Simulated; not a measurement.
# ScB2Co3, PBE: a self-consistent calculation at fixed positions

Program: an electronic-structure code (development build), plane waves with its own PAW datasets. The cell is strained, with displaced atoms. It was generated, and needn't be a real material.

## Input

Lengths are in Å, energies in eV and positions fractional. Keys for the starting density, mixing and convergence are left out.

```yaml
crystal:
  lattice:
    - [4.925095, 0.02435, 0.053639]
    - [-2.44146, 4.255733, 0.002015]
    - [0.03305, 0.020515, 3.014234]
  atoms:
    - { symbol: Sc, position: [0.068643, 0.007157, 0.123404] }
    - { symbol: B, position: [0.277355, 0.641881, 0.016367] }
    - { symbol: B, position: [0.628271, 0.326301, 0.062349] }
    - { symbol: Co, position: [0.565759, 0.017494, 0.525861] }
    - { symbol: Co, position: [0.458949, 0.444596, 0.465714] }
    - { symbol: Co, position: [0.982543, 0.539537, 0.486102] }
kpoints:
  mp_grid: { grid: [4, 4, 6], shift: [0.0, 0.0, 0.0] }
magnetization:
  spin_polarized: false
scf:
  occupations: { method: gaussian, width: 0.2929 }
  lower_state_search: "off"
hamiltonian:
  pseudopotentials: { kind: paw }
  xc: pbe
basis:
  ecutwfc: 420
```

## Result

- Free energy: -17827.1873 eV per cell, -2971.1979 eV per atom (its zero depends on the PAW datasets)
- Energy extrapolated to zero smearing: -17827.1131 eV per cell
- Valence electrons: 68
- k-points at the start of the run: 52
- Spin: not polarised

Electrons near each atom are the smooth valence density's integral over a sphere (radii in Å: Sc 1.40, B 1.15, Co 1.39). The spheres may overlap, only waves up to 11 Å⁻¹ are summed, and the values aren't ionic charges.

| Atom | Electrons |
|---|---|
| Sc 1 | 9.95 |
| B 2 | 3.01 |
| B 3 | 3.51 |
| Co 4 | 17.21 |
| Co 5 | 17.64 |
| Co 6 | 17.55 |

Long-wave Fourier components of the smooth valence density, as its integral over the cell times exp(-iG·r), in electrons:

| h k l | d, Å | Re | Im |
|---|---|---|---|
| 1 0 0 | 4.283 | -7.31 | -0.26 |
| 0 1 0 | 4.268 | -7.42 | -3.60 |
| 1 -1 0 | 4.247 | -7.47 | -5.59 |
| 0 0 1 | 3.014 | -30.2 | -7.07 |
| 1 0 1 | 2.495 | 9.72 | -8.17 |
| 0 1 1 | 2.477 | 12.1 | 3.66 |
| 1 1 0 | 2.474 | -5.33 | 12.0 |
| 1 -1 1 | 2.472 | 9.90 | -6.39 |
| 2 -1 0 | 2.462 | -7.50 | -17.1 |
| 1 -2 0 | 2.453 | -5.23 | 11.7 |
| 0 1 -1 | 2.446 | 13.7 | 0.35 |
| 1 -1 -1 | 2.444 | 15.5 | 6.49 |
| 1 0 -1 | 2.435 | 14.8 | -1.34 |
| 2 0 0 | 2.142 | 27.8 | -4.13 |

This state isn't known to be the ground state.
